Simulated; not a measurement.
# BiBa2Sb2, PBEsol: a self-consistent calculation at fixed positions

Program: an electronic-structure code (development build), plane waves with its own PAW datasets. The cell is strained, with displaced atoms. It was generated, and needn't be a real material.

## Input

Lengths are in Å, energies in eV and positions fractional. Keys for the starting density, mixing and convergence are left out.

```yaml
crystal:
  lattice:
    - [-2.51224, 3.943434, 4.733614]
    - [4.89766, -0.053058, -0.020321]
    - [2.427308, 4.014114, -4.829703]
  atoms:
    - { symbol: Bi, position: [0.014602, 0.033655, 0.972389] }
    - { symbol: Ba, position: [0.717274, 0.167574, 0.300126] }
    - { symbol: Ba, position: [0.232776, 0.785888, 0.723152] }
    - { symbol: Sb, position: [0.683799, 0.470696, 0.658732] }
    - { symbol: Sb, position: [0.269467, 0.486261, 0.314091] }
kpoints:
  mp_grid: { grid: [3, 4, 3], shift: [0.0, 0.0, 0.0] }
magnetization:
  spin_polarized: false
scf:
  occupations: { method: fermi_dirac }
  lower_state_search: "off"
hamiltonian:
  pseudopotentials: { kind: paw }
  xc: pbesol
basis:
  ecutwfc: 420
```

## Result

- Free energy: -36787.0953 eV per cell, -7357.4191 eV per atom (its zero depends on the PAW datasets)
- Energy extrapolated to zero smearing: -36787.0671 eV per cell
- Valence electrons: 65
- k-points at the start of the run: 19
- Spin: not polarised

Electrons near each atom are the smooth valence density's integral over a sphere (radii in Å: Bi 1.40, Ba 1.40, Sb 1.40). The spheres may overlap, only waves up to 11 Å⁻¹ are summed, and the values aren't ionic charges.

| Atom | Electrons |
|---|---|
| Bi 1 | 12.81 |
| Ba 2 | 7.38 |
| Ba 3 | 7.41 |
| Sb 4 | 13.12 |
| Sb 5 | 13.09 |

Long-wave Fourier components of the smooth valence density, as its integral over the cell times exp(-iG·r), in electrons:

| h k l | d, Å | Re | Im |
|---|---|---|---|
| 0 0 1 | 6.186 | -3.26 | 1.44 |
| 1 0 0 | 6.035 | 5.03 | -2.25 |
| 1 0 -1 | 4.770 | 22.5 | -4.25 |
| 1 -1 -1 | 4.372 | -12.1 | 0.98 |
| 0 1 0 | 4.341 | -7.95 | -4.72 |
| 1 -1 0 | 4.211 | 5.05 | 1.19 |
| 0 1 1 | 4.130 | 11.0 | 1.31 |
| 1 0 1 | 3.977 | 4.82 | -2.01 |
| 0 1 -1 | 3.166 | 21.5 | -1.37 |
| 1 -1 -2 | 3.155 | 27.8 | -2.74 |
| 2 -1 -1 | 3.148 | 15.3 | 0.58 |
| 0 0 2 | 3.093 | -8.75 | 1.94 |
| 1 1 0 | 3.091 | 19.4 | 1.11 |
| 2 0 0 | 3.018 | -13.4 | -8.00 |

This state isn't known to be the ground state.
